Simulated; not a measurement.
# Yb2Ni2, PBEsol: a self-consistent calculation at fixed positions

Program: an electronic-structure code (development build), plane waves with its own PAW datasets. The cell is a known structure type with other elements put in, at an estimated volume. It was generated, and needn't be a real material.

## Input

Lengths are in Å, energies in eV and positions fractional. Keys for the starting density, mixing and convergence are left out.

```yaml
crystal:
  lattice:
    - [0.0, 2.523684, 2.523684]
    - [2.523684, 0.0, 2.523684]
    - [5.047368, 5.047368, 0.0]
  atoms:
    - { symbol: Yb, position: [0.0, 0.0, 0.0] }
    - { symbol: Ni, position: [0.5, 0.5, 0.25], spin: 1.75, spin_axis: [0.0, 0.0, 1.0] }
    - { symbol: Yb, position: [0.0, 0.0, 0.5] }
    - { symbol: Ni, position: [0.5, 0.5, 0.75], spin: 1.75, spin_axis: [1.0, 0.0, 0.0] }
kpoints:
  mp_grid: { grid: [6, 6, 3], shift: [0.0, 0.0, 0.0] }
magnetization:
  noncollinear: true
  spin_orbit: false
scf:
  occupations: { method: fermi_dirac }
hamiltonian:
  pseudopotentials: { kind: paw }
  xc: pbesol
basis:
  ecutwfc: 420
```

## Result

The moments were held by a constraint that the input above leaves out: spin_locking {"lock_directions": true}.

- Free energy: -38961.9437 eV per cell, -9740.4859 eV per atom (its zero depends on the PAW datasets)
- Energy extrapolated to zero smearing: -38961.8439 eV per cell
- Valence electrons: 84
- k-points at the start of the run: 16
- Spin: spinor wavefunctions, with every site's spin moment under 0.01 μB

Electrons near each atom are the smooth valence density's integral over a sphere (radii in Å: Yb 1.40, Ni 1.38). The spheres may overlap, only waves up to 11 Å⁻¹ are summed, and the values aren't ionic charges.

| Atom | Electrons |
|---|---|
| Yb 1 | 22.53 |
| Ni 2 | 17.98 |
| Yb 3 | 22.53 |
| Ni 4 | 17.98 |

Long-wave Fourier components of the smooth valence density, as its integral over the cell times exp(-iG·r), in electrons:

| h k l | d, Å | Re | Im |
|---|---|---|---|
| 0 0 2 | 2.914 | 5.37 | 0.00 |
| 1 0 0 | 2.914 | 5.37 | 0.00 |
| 1 1 2 | 2.914 | 5.37 | 0.00 |
| 0 1 0 | 2.914 | 5.37 | 0.00 |
| 1 0 2 | 2.524 | 54.0 | 0.00 |
| 0 1 2 | 2.524 | 54.0 | 0.00 |
| 1 1 0 | 2.524 | 54.0 | 0.00 |
| 1 0 -2 | 1.784 | 39.6 | 0.00 |
| 1 1 4 | 1.784 | 39.6 | 0.00 |
| 2 1 2 | 1.784 | 39.6 | 0.00 |
| 0 1 -2 | 1.784 | 39.6 | 0.00 |
| 1 -1 0 | 1.784 | 39.6 | 0.00 |
| 1 2 2 | 1.784 | 39.6 | 0.00 |
| 1 0 4 | 1.522 | 0.35 | 0.00 |
